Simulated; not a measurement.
# RbCd4P3, PBE with spin-orbit coupling: a self-consistent calculation at fixed positions

Program: an electronic-structure code (development build), plane waves with its own PAW datasets. The cell is a known structure type with other elements put in, then strained and with its atoms displaced. It was generated, and needn't be a real material.

## Input

Lengths are in Å, energies in eV and positions fractional. Keys for the starting density, mixing and convergence are left out.

```yaml
crystal:
  lattice:
    - [4.667301, -0.070836, -0.087485]
    - [-0.070836, 4.406487, 0.070848]
    - [-0.217004, 0.175738, 10.815317]
  atoms:
    - { symbol: Rb, position: [0.987269, 0.986876, 0.496408] }
    - { symbol: Cd, position: [0.984005, 0.477327, 0.148291] }
    - { symbol: Cd, position: [0.5395, 0.989089, 0.163374] }
    - { symbol: Cd, position: [0.951369, 0.494029, 0.835641] }
    - { symbol: Cd, position: [0.492888, 0.98367, 0.855207] }
    - { symbol: P, position: [0.526867, 0.522821, 0.277608] }
    - { symbol: P, position: [0.489031, 0.496269, 0.714712] }
    - { symbol: P, position: [0.032245, 0.993505, 0.999913] }
kpoints:
  mp_grid: { grid: [4, 4, 2], shift: [0.0, 0.5, 0.5] }
magnetization:
  noncollinear: true
  spin_orbit: true
scf:
  occupations: { method: fermi_dirac }
hamiltonian:
  pseudopotentials: { kind: paw_fr }
  xc: pbe
basis:
  ecutwfc: 420
```

## Result

- Free energy: -38564.4788 eV per cell, -4820.5598 eV per atom (its zero depends on the PAW datasets)
- Energy extrapolated to zero smearing: -38564.4750 eV per cell
- Valence electrons: 104
- k-points at the start of the run: 16
- Spin: spinor wavefunctions, with every site's spin moment under 0.01 μB

Electrons near each atom are the smooth valence density's integral over a sphere (radii in Å: Rb 1.40, Cd 1.40, P 1.39). The spheres may overlap, only waves up to 11 Å⁻¹ are summed, and the values aren't ionic charges.

| Atom | Electrons |
|---|---|
| Rb 1 | 7.43 |
| Cd 2 | 18.72 |
| Cd 3 | 18.82 |
| Cd 4 | 18.72 |
| Cd 5 | 18.72 |
| P 6 | 4.46 |
| P 7 | 4.37 |
| P 8 | 4.41 |

Long-wave Fourier components of the smooth valence density, as its integral over the cell times exp(-iG·r), in electrons:

| h k l | d, Å | Re | Im |
|---|---|---|---|
| 0 0 1 | 10.805 | 37.7 | -0.41 |
| 0 0 2 | 5.403 | -22.1 | 0.07 |
| 1 0 0 | 4.663 | 2.25 | 10.2 |
| 0 1 0 | 4.403 | 2.66 | 0.88 |
| 1 0 -1 | 4.342 | -3.89 | 3.08 |
| 1 0 1 | 4.223 | -0.18 | 4.69 |
| 0 1 1 | 4.123 | -2.22 | -2.69 |
| 0 1 -1 | 4.034 | 0.07 | 1.67 |
| 0 0 3 | 3.602 | -57.4 | 0.50 |
| 1 0 -2 | 3.598 | 10.4 | -1.59 |
| 0 1 2 | 3.467 | 10.1 | 2.87 |
| 1 0 2 | 3.465 | 12.0 | -7.18 |
| 0 1 -2 | 3.362 | 14.0 | -2.30 |
| 1 -1 0 | 3.251 | -44.3 | 1.58 |

This state isn't known to be the ground state.
